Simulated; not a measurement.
# ZrMg, PBE: a self-consistent calculation at fixed positions

Program: an electronic-structure code (development build), plane waves with its own PAW datasets. The cell is a known structure type with other elements put in, at an estimated volume. It was generated, and needn't be a real material.

## Input

Lengths are in Å, energies in eV and positions fractional. Keys for the starting density, mixing and convergence are left out.

```yaml
crystal:
  lattice:
    - [3.500406, 0.0, 0.0]
    - [0.0, 3.500406, 0.0]
    - [0.0, 0.0, 3.500406]
  atoms:
    - { symbol: Zr, position: [0.0, 0.0, 0.0] }
    - { symbol: Mg, position: [0.5, 0.5, 0.5] }
kpoints:
  mp_grid: { grid: [5, 5, 5], shift: [0.5, 0.5, 0.5] }
magnetization:
  spin_polarized: false
scf:
  occupations: { method: fermi_dirac }
  lower_state_search: "off"
hamiltonian:
  pseudopotentials: { kind: paw }
  xc: pbe
basis:
  ecutwfc: 420
```

## Result

- Free energy: -6107.4679 eV per cell, -3053.7340 eV per atom (its zero depends on the PAW datasets)
- Energy extrapolated to zero smearing: -6107.4448 eV per cell
- Valence electrons: 22
- k-points at the start of the run: 10
- Spin: not polarised

Electrons near each atom are the smooth valence density's integral over a sphere (radii in Å: Zr 1.40, Mg 1.40). The spheres may overlap, only waves up to 11 Å⁻¹ are summed, and the values aren't ionic charges.

| Atom | Electrons |
|---|---|
| Zr 1 | 9.92 |
| Mg 2 | 9.16 |

Long-wave Fourier components of the smooth valence density, as its integral over the cell times exp(-iG·r), in electrons:

| h k l | d, Å | Re | Im |
|---|---|---|---|
| 0 0 1 | 3.500 | -0.71 | 0.00 |
| 0 1 0 | 3.500 | -0.71 | 0.00 |
| 1 0 0 | 3.500 | -0.71 | 0.00 |
| 0 1 1 | 2.475 | 11.0 | 0.00 |
| 0 1 -1 | 2.475 | 11.0 | 0.00 |
| 1 0 1 | 2.475 | 11.0 | 0.00 |
| 1 0 -1 | 2.475 | 11.0 | 0.00 |
| 1 1 0 | 2.475 | 11.0 | 0.00 |
| 1 -1 0 | 2.475 | 11.0 | 0.00 |
| 1 1 1 | 2.021 | -2.50 | 0.00 |
| 1 1 -1 | 2.021 | -2.50 | 0.00 |
| 1 -1 1 | 2.021 | -2.50 | 0.00 |
| 1 -1 -1 | 2.021 | -2.50 | 0.00 |
| 0 0 2 | 1.750 | 7.75 | 0.00 |

This state isn't known to be the ground state.
